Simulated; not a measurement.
# Li4Fe2Si2O8, r2SCAN: a self-consistent calculation at fixed positions

Program: an electronic-structure code (development build), plane waves with its own PAW datasets. The cell matches entry 7021867 of the Crystallography Open Database, at 1.020 times its volume per atom.

## Input

Lengths are in Å, energies in eV and positions fractional. Keys for the starting density, mixing and convergence are left out.

```yaml
crystal:
  lattice:
    - [6.3195018, 0.0, 0.0]
    - [0.0, 5.38709648, 0.0]
    - [0.0, 0.0, 5.00528364]
  atoms:
    - { symbol: Li, position: [0.24615, 0.33081, 0.00692] }
    - { symbol: Li, position: [0.25385, 0.66919, 0.50692] }
    - { symbol: Li, position: [0.75385, 0.33081, 0.00692] }
    - { symbol: Li, position: [0.74615, 0.66919, 0.50692] }
    - { symbol: Fe, position: [0.5, 0.82806, 0.99801] }
    - { symbol: Fe, position: [0.0, 0.17194, 0.49801] }
    - { symbol: Si, position: [0.0, 0.83175, 0.00943] }
    - { symbol: Si, position: [0.5, 0.16825, 0.50943] }
    - { symbol: O, position: [0.21837, 0.68523, 0.89528] }
    - { symbol: O, position: [0.28163, 0.31477, 0.39528] }
    - { symbol: O, position: [0.78163, 0.68523, 0.89528] }
    - { symbol: O, position: [0.71837, 0.31477, 0.39528] }
    - { symbol: O, position: [0.0, 0.12537, 0.92156] }
    - { symbol: O, position: [0.5, 0.87463, 0.42156] }
    - { symbol: O, position: [0.5, 0.17326, 0.84733] }
    - { symbol: O, position: [0.0, 0.82674, 0.34733] }
kpoints:
  mp_grid: { grid: [3, 4, 4], shift: [0.5, 0.0, 0.0] }
magnetization:
  spin_polarized: false
scf:
  occupations: { method: cold, width: 0.0364 }
  lower_state_search: "off"
hamiltonian:
  pseudopotentials: { kind: paw }
  xc: r2scan
basis:
  ecutwfc: 500
```

## Result

- Free energy: -15630.1378 eV per cell, -976.8836 eV per atom (its zero depends on the PAW datasets)
- Energy extrapolated to zero smearing: -15630.1378 eV per cell
- Valence electrons: 100
- k-points at the start of the run: 18
- Spin: not polarised

Electrons near each atom are the smooth valence density's integral over a sphere (radii in Å: Li 1.40, Fe 1.40, Si 1.40, O 0.95). The spheres may overlap, only waves up to 11 Å⁻¹ are summed, and the values aren't ionic charges.

| Atom | Electrons |
|---|---|
| Li 1 | 3.62 |
| Li 2 | 3.62 |
| Li 3 | 3.62 |
| Li 4 | 3.62 |
| Fe 5 | 15.58 |
| Fe 6 | 15.58 |
| Si 7 | 6.47 |
| Si 8 | 6.47 |
| O 9 | 5.83 |
| O 10 | 5.83 |
| O 11 | 5.83 |
| O 12 | 5.83 |
| O 13 | 5.84 |
| O 14 | 5.84 |
| O 15 | 5.82 |
| O 16 | 5.82 |

Long-wave Fourier components of the smooth valence density, as its integral over the cell times exp(-iG·r), in electrons:

| h k l | d, Å | Re | Im |
|---|---|---|---|
| 0 1 0 | 5.387 | 15.3 | 0.00 |
| 1 1 0 | 4.100 | 0.00 | -14.3 |
| 1 -1 0 | 4.100 | 0.00 | 14.3 |
| 1 0 1 | 3.924 | -15.7 | -1.55 |
| 1 0 -1 | 3.924 | -15.7 | 1.55 |
| 0 1 1 | 3.667 | -0.99 | 20.4 |
| 0 1 -1 | 3.667 | 0.99 | 20.4 |
| 1 1 1 | 3.172 | -8.00 | -1.50 |
| 1 1 -1 | 3.172 | -8.00 | 1.50 |
| 1 -1 1 | 3.172 | -8.00 | -1.50 |
| 1 -1 -1 | 3.172 | -8.00 | 1.50 |
| 2 0 0 | 3.160 | 18.8 | 0.00 |
| 2 1 0 | 2.725 | 30.6 | 0.00 |
| 2 -1 0 | 2.725 | 30.6 | 0.00 |

This state isn't known to be the ground state.
